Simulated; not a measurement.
# Yb4Cd2Sb4, r2SCAN: a self-consistent calculation at fixed positions

Program: an electronic-structure code (development build), plane waves with its own PAW datasets. The cell is a slab in vacuum. It was generated, and needn't be a real material.

## Input

Lengths are in Å, energies in eV and positions fractional. Keys for the starting density, mixing and convergence are left out.

```yaml
crystal:
  lattice:
    - [8.972182, 0.0, 0.0]
    - [-0.122302, 7.257465, 0.0]
    - [0.0, 0.0, 20.688376]
  atoms:
    - { symbol: Yb, position: [0.524554, 0.487831, 0.58914127] }
    - { symbol: Yb, position: [0.660834, 0.957697, 0.46529811] }
    - { symbol: Yb, position: [0.056612, 0.783478, 0.41085874] }
    - { symbol: Yb, position: [0.975377, 0.248924, 0.4118076] }
    - { symbol: Cd, position: [0.878603, 0.5823, 0.54442716] }
    - { symbol: Cd, position: [0.274617, 0.096905, 0.49472134] }
    - { symbol: Sb, position: [0.947037, 0.015964, 0.53486543] }
    - { symbol: Sb, position: [0.219208, 0.477748, 0.5055033] }
    - { symbol: Sb, position: [0.471326, 0.982555, 0.58674993] }
    - { symbol: Sb, position: [0.674234, 0.48349, 0.45270288] }
kpoints:
  mp_grid: { grid: [2, 3, 1], shift: [0.0, 0.5, 0.0] }
magnetization:
  spin_polarized: false
scf:
  occupations: { method: cold, width: 0.0117 }
  lower_state_search: standard
hamiltonian:
  pseudopotentials: { kind: paw }
  xc: r2scan
efield:
  axis: 3
  dipole_correction: true
basis:
  ecutwfc: 500
```

## Result

- Free energy: -97755.6845 eV per cell, -9775.5685 eV per atom (its zero depends on the PAW datasets)
- Energy extrapolated to zero smearing: -97755.6845 eV per cell
- Valence electrons: 196
- k-points at the start of the run: 4
- Spin: not polarised

Electrons near each atom are the smooth valence density's integral over a sphere (radii in Å: Yb 1.40, Cd 1.40, Sb 1.40). The spheres may overlap, only waves up to 11 Å⁻¹ are summed, and the values aren't ionic charges.

| Atom | Electrons |
|---|---|
| Yb 1 | 21.92 |
| Yb 2 | 21.98 |
| Yb 3 | 21.96 |
| Yb 4 | 22.00 |
| Cd 5 | 18.65 |
| Cd 6 | 18.73 |
| Sb 7 | 13.11 |
| Sb 8 | 13.07 |
| Sb 9 | 13.08 |
| Sb 10 | 13.11 |

Long-wave Fourier components of the smooth valence density, as its integral over the cell times exp(-iG·r), in electrons:

| h k l | d, Å | Re | Im |
|---|---|---|---|
| 0 0 1 | 20.688 | -179 | -5.66 |
| 0 0 2 | 10.344 | 133 | 9.57 |
| 1 0 0 | 8.971 | 15.7 | 13.3 |
| 1 0 1 | 8.230 | -13.9 | -42.4 |
| 1 0 -1 | 8.230 | -14.4 | 18.1 |
| 0 1 0 | 7.258 | 3.48 | -0.99 |
| 0 0 3 | 6.896 | -73.1 | -10.8 |
| 0 1 1 | 6.848 | -6.04 | -8.52 |
| 0 1 -1 | 6.848 | -2.65 | 11.2 |
| 1 0 2 | 6.777 | 8.88 | 56.2 |
| 1 0 -2 | 6.777 | 10.9 | -38.8 |
| 0 1 2 | 5.941 | 10.0 | 15.1 |
| 0 1 -2 | 5.941 | 3.58 | -19.6 |
| 1 -1 0 | 5.689 | 13.8 | -12.0 |

This state isn't known to be the ground state.
